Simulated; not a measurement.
# B2, r2SCAN: a self-consistent calculation at fixed positions

Program: an electronic-structure code (development build), plane waves with its own PAW datasets. The system is an isolated atom, molecule or cluster in a periodic box.

## Input

Lengths are in Å, energies in eV and positions fractional. Keys for the starting density, mixing and convergence are left out.

```yaml
crystal:
  lattice:
    - [9.536445, 0.0, 0.0]
    - [0.0, 10.347813, 0.0]
    - [0.0, 0.0, 10.137457]
  atoms:
    - { symbol: B, position: [0.588941, 0.612233, 0.865773] }
    - { symbol: B, position: [0.57475, 0.479296, 0.029389] }
kpoints:
  mp_grid: { grid: [1, 1, 1], shift: [0.0, 0.0, 0.0] }
magnetization:
  spin_polarized: false
scf:
  occupations: { method: fermi_dirac }
  lower_state_search: "off"
hamiltonian:
  pseudopotentials: { kind: paw }
  xc: r2scan
basis:
  ecutwfc: 500
```

## Result

- Free energy: -302.1459 eV per cell, -151.0729 eV per atom (its zero depends on the PAW datasets)
- Energy extrapolated to zero smearing: -301.9832 eV per cell
- Valence electrons: 6
- k-points at the start of the run: 1
- Spin: not polarised

Electrons near each atom are the smooth valence density's integral over a sphere (radii in Å: B 1.15). The spheres may overlap, only waves up to 11 Å⁻¹ are summed, and the values aren't ionic charges.

| Atom | Electrons |
|---|---|
| B 1 | 1.98 |
| B 2 | 1.98 |

Long-wave Fourier components of the smooth valence density, as its integral over the cell times exp(-iG·r), in electrons:

| h k l | d, Å | Re | Im |
|---|---|---|---|
| 0 1 0 | 10.348 | -4.78 | 1.41 |
| 0 0 1 | 10.137 | 4.44 | 1.52 |
| 1 0 0 | 9.536 | -4.75 | 2.68 |
| 0 1 1 | 7.242 | -5.08 | -0.21 |
| 0 1 -1 | 7.242 | -2.27 | 1.61 |
| 1 1 0 | 7.013 | 3.09 | -3.19 |
| 1 -1 0 | 7.013 | 4.53 | -1.04 |
| 1 0 1 | 6.946 | -4.33 | 0.81 |
| 1 0 -1 | 6.946 | -2.76 | 3.10 |
| 1 1 1 | 5.767 | 4.15 | -2.12 |
| 1 1 -1 | 5.767 | 1.01 | -2.14 |
| 1 -1 1 | 5.767 | 2.71 | 0.28 |
| 1 -1 -1 | 5.767 | 3.92 | -2.44 |
| 0 2 0 | 5.174 | 2.33 | -1.51 |

This state isn't known to be the ground state.
